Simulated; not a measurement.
# ONi, PBE +U: a self-consistent calculation at fixed positions

Program: an electronic-structure code (development build), plane waves with its own PAW datasets. The cell is a known structure type with other elements put in, then strained and with its atoms displaced. It was generated, and needn't be a real material.

## Input

Lengths are in Å, energies in eV and positions fractional. Keys for the starting density, mixing and convergence are left out.

```yaml
crystal:
  lattice:
    - [-0.006352, 1.967167, 2.038896]
    - [1.976163, 0.058533, 1.974011]
    - [2.024736, 1.950855, 0.009959]
  atoms:
    - { symbol: O, position: [0.06481, 0.924996, 0.967892] }
    - { symbol: Ni, position: [0.496694, 0.526391, 0.523863] }
kpoints:
  mp_grid: { grid: [8, 8, 8], shift: [0.5, 0.5, 0.0] }
magnetization:
  spin_polarized: true
scf:
  occupations: { method: fermi_dirac }
hamiltonian:
  pseudopotentials: { kind: paw }
  xc: pbe
  hubbard:
    projectors: all-electron-ortho-atomic
    sites: [{ species: Ni, l: d, u: 5.49, j: 0.93 }]
basis:
  ecutwfc: 420
```

## Result

- Free energy: -6403.8823 eV per cell, -3201.9412 eV per atom (its zero depends on the PAW datasets)
- Energy extrapolated to zero smearing: -6403.8823 eV per cell
- Valence electrons: 24
- k-points at the start of the run: 256
- Spin: collinear
- Total spin moment of the cell: about 2.0 μB

Electrons near each atom are the smooth valence density's integral over a sphere (radii in Å: O 0.95, Ni 1.38). The spheres may overlap, only waves up to 11 Å⁻¹ are summed, and the values aren't ionic charges. The spin moments are the program's own, from other spheres that don't overlap.

| Atom | Electrons | Spin moment, μB |
|---|---|---|
| O 1 | 5.97 | 0.24 |
| Ni 2 | 18.79 | 1.53 |

Eigenvalues of the Hubbard occupation matrices (spin up; spin down):

- Ni 2 3d: 0.99 1.00 1.00 1.00 1.00; 0.17 0.20 0.99 0.99 0.99

Long-wave Fourier components of the smooth valence density, as its integral over the cell times exp(-iG·r), in electrons:

| h k l | d, Å | Re | Im |
|---|---|---|---|
| 1 0 0 | 2.316 | -8.33 | -1.71 |
| 1 1 1 | 2.308 | -7.64 | 4.37 |
| 0 0 1 | 2.290 | -7.94 | 2.47 |
| 0 1 0 | 2.217 | -8.08 | 3.47 |
| 0 1 1 | 2.003 | 12.4 | -1.36 |
| 1 1 0 | 2.000 | 13.4 | -1.32 |
| 1 0 1 | 1.928 | 12.9 | -1.90 |
| 1 0 -1 | 1.435 | 8.70 | 0.31 |
| 2 1 1 | 1.416 | 8.62 | -2.20 |
| 1 1 2 | 1.405 | 7.92 | -2.39 |
| 1 2 1 | 1.396 | 7.54 | -2.14 |
| 1 -1 0 | 1.374 | 7.81 | 0.15 |
| 0 1 -1 | 1.362 | 8.31 | 0.28 |
| 2 1 0 | 1.222 | -4.79 | 0.34 |

This state isn't known to be the ground state.
